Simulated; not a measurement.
# Ni4Ge4Y2F2O2, a composed functional +U: a self-consistent calculation at fixed positions

Program: an electronic-structure code (development build), plane waves with its own PAW datasets. The cell is a stack of two films. It was generated, and needn't be a real material.

## Input

Lengths are in Å, energies in eV and positions fractional. Keys for the starting density, mixing and convergence are left out.

```yaml
crystal:
  lattice:
    - [3.484919, 0.040011, -0.004676]
    - [0.069103, 6.189146, -0.098411]
    - [-0.011431, -0.139305, 8.600243]
  atoms:
    - { symbol: Ni, position: [0.554005, 0.708077, 0.325108], spin: 2.0 }
    - { symbol: Ni, position: [0.09317, 0.298213, 0.325302], spin: 2.0 }
    - { symbol: Ni, position: [0.111394, 0.236685, 0.050768], spin: 2.0 }
    - { symbol: Ni, position: [0.58046, 0.815147, 0.051262], spin: 2.0 }
    - { symbol: Ge, position: [0.52501, 0.080941, 0.401438], spin: 0.0 }
    - { symbol: Ge, position: [0.052529, 0.929836, 0.21864], spin: 0.0 }
    - { symbol: Ge, position: [0.072336, 0.594816, 0.501832], spin: 0.0 }
    - { symbol: Ge, position: [0.59834, 0.435041, 0.144793], spin: 0.0 }
    - { symbol: "Y", position: [0.224024, 0.176745, 0.758424], spin: 0.0 }
    - { symbol: "Y", position: [0.770839, 0.662371, 0.780269], spin: 0.0 }
    - { symbol: F, position: [0.258696, 0.852539, 0.878655], spin: 0.0 }
    - { symbol: F, position: [0.768062, 0.016532, 0.681003], spin: 0.0 }
    - { symbol: O, position: [0.268871, 0.553032, 0.669947], spin: 0.0 }
    - { symbol: O, position: [0.723833, 0.320072, 0.869292], spin: 0.0 }
kpoints:
  mp_grid: { grid: [5, 3, 2], shift: [0.5, 0.0, 0.0] }
magnetization:
  spin_polarized: true
scf:
  occupations: { method: fermi_dirac }
hamiltonian:
  pseudopotentials: { kind: paw }
  xc: { exchange: { pbe: 0.77, rpw86: 0.23 }, correlation: pbe }
  hubbard:
    projectors: all-electron-ortho-atomic
    sites: [{ species: Ni, l: d, u_eff: 2.19 }]
basis:
  ecutwfc: 420
```

## Result

- Free energy: -51064.1135 eV per cell, -3647.4367 eV per atom (its zero depends on the PAW datasets)
- Energy extrapolated to zero smearing: -51064.0216 eV per cell
- Valence electrons: 176
- k-points at the start of the run: 16
- Spin: collinear, with every site's spin moment under 0.01 μB

Electrons near each atom are the smooth valence density's integral over a sphere (radii in Å: Ni 1.38, Ge 1.40, Y 1.40, F 0.96, O 0.95). The spheres may overlap, only waves up to 11 Å⁻¹ are summed, and the values aren't ionic charges.

| Atom | Electrons |
|---|---|
| Ni 1 | 18.13 |
| Ni 2 | 18.23 |
| Ni 3 | 17.99 |
| Ni 4 | 18.10 |
| Ge 5 | 13.31 |
| Ge 6 | 13.43 |
| Ge 7 | 14.14 |
| Ge 8 | 13.30 |
| Y 9 | 9.37 |
| Y 10 | 9.44 |
| F 11 | 6.82 |
| F 12 | 6.84 |
| O 13 | 6.03 |
| O 14 | 5.75 |

Long-wave Fourier components of the smooth valence density, as its integral over the cell times exp(-iG·r), in electrons:

| h k l | d, Å | Re | Im |
|---|---|---|---|
| 0 0 1 | 8.597 | 9.44 | -33.3 |
| 0 1 0 | 6.186 | 1.17 | 1.07 |
| 0 1 -1 | 5.099 | 11.4 | -3.59 |
| 0 1 1 | 4.946 | 5.85 | -5.41 |
| 0 0 2 | 4.298 | -12.3 | 7.49 |
| 0 1 -2 | 3.584 | -3.64 | -2.94 |
| 1 0 0 | 3.484 | -1.98 | -5.64 |
| 0 1 2 | 3.478 | -1.02 | 4.32 |
| 1 0 -1 | 3.232 | -3.65 | -0.78 |
| 1 0 1 | 3.227 | -7.12 | 11.0 |
| 0 2 0 | 3.093 | -26.1 | 1.47 |
| 1 1 0 | 3.066 | -21.7 | -29.3 |
| 1 -1 0 | 3.007 | 16.2 | 27.4 |
| 0 2 -1 | 2.940 | -38.4 | 22.0 |

This state isn't known to be the ground state.
